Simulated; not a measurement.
# Te8Os4, a composed functional: a self-consistent calculation at fixed positions

Program: an electronic-structure code (development build), plane waves with its own PAW datasets. The cell is strained, with displaced atoms. It was generated, and needn't be a real material.

## Input

Lengths are in Å, energies in eV and positions fractional. Keys for the starting density, mixing and convergence are left out.

```yaml
crystal:
  lattice:
    - [6.313887, 0.018917, -0.019887]
    - [0.018917, 6.546353, -0.056942]
    - [-0.019887, -0.056942, 6.548277]
  atoms:
    - { symbol: Te, position: [0.392401, 0.375403, 0.393586] }
    - { symbol: Te, position: [0.128879, 0.63558, 0.88903] }
    - { symbol: Te, position: [0.895637, 0.116928, 0.656478] }
    - { symbol: Te, position: [0.633998, 0.883785, 0.137488] }
    - { symbol: Te, position: [0.60806, 0.613748, 0.612266] }
    - { symbol: Te, position: [0.905003, 0.395129, 0.129779] }
    - { symbol: Te, position: [0.092083, 0.868936, 0.413783] }
    - { symbol: Te, position: [0.378565, 0.112442, 0.867421] }
    - { symbol: Os, position: [0.988488, 0.009006, 0.981337] }
    - { symbol: Os, position: [0.518246, 0.992238, 0.508827] }
    - { symbol: Os, position: [0.490644, 0.448811, 0.999451] }
    - { symbol: Os, position: [0.955767, 0.525884, 0.506454] }
kpoints:
  mp_grid: { grid: [3, 3, 3], shift: [0.0, 0.0, 0.0] }
magnetization:
  spin_polarized: false
scf:
  occupations: { method: gaussian, width: 0.1894 }
  lower_state_search: "off"
hamiltonian:
  pseudopotentials: { kind: paw }
  xc: { exchange: { b88: 0.77, rpw86: 0.23 }, correlation: pbe }
basis:
  ecutwfc: 420
```

## Result

- Free energy: -101787.7614 eV per cell, -8482.3134 eV per atom (its zero depends on the PAW datasets)
- Energy extrapolated to zero smearing: -101787.7598 eV per cell
- Valence electrons: 192
- k-points at the start of the run: 14
- Spin: not polarised

Electrons near each atom are the smooth valence density's integral over a sphere (radii in Å: Te 1.40, Os 1.40). The spheres may overlap, only waves up to 11 Å⁻¹ are summed, and the values aren't ionic charges.

| Atom | Electrons |
|---|---|
| Te 1 | 14.28 |
| Te 2 | 14.24 |
| Te 3 | 14.49 |
| Te 4 | 14.21 |
| Te 5 | 14.50 |
| Te 6 | 14.25 |
| Te 7 | 14.30 |
| Te 8 | 14.36 |
| Os 9 | 15.14 |
| Os 10 | 14.94 |
| Os 11 | 14.88 |
| Os 12 | 15.11 |

Long-wave Fourier components of the smooth valence density, as its integral over the cell times exp(-iG·r), in electrons:

| h k l | d, Å | Re | Im |
|---|---|---|---|
| 0 0 1 | 6.547 | -2.60 | 6.36 |
| 0 1 0 | 6.545 | 1.11 | 0.09 |
| 1 0 0 | 6.314 | 2.24 | 5.12 |
| 0 1 -1 | 4.670 | -0.16 | -14.2 |
| 0 1 1 | 4.589 | 3.10 | -1.79 |
| 1 0 -1 | 4.559 | -1.17 | -6.24 |
| 1 1 0 | 4.558 | -0.31 | 7.60 |
| 1 -1 0 | 4.531 | 3.83 | -5.51 |
| 1 0 1 | 4.531 | 7.17 | -3.26 |
| 1 1 -1 | 3.770 | 6.83 | -3.44 |
| 1 -1 1 | 3.739 | 7.62 | 6.77 |
| 1 -1 -1 | 3.713 | 4.35 | 3.84 |
| 1 1 1 | 3.712 | 11.9 | 11.9 |
| 0 0 2 | 3.274 | 42.9 | -0.04 |

This state isn't known to be the ground state.
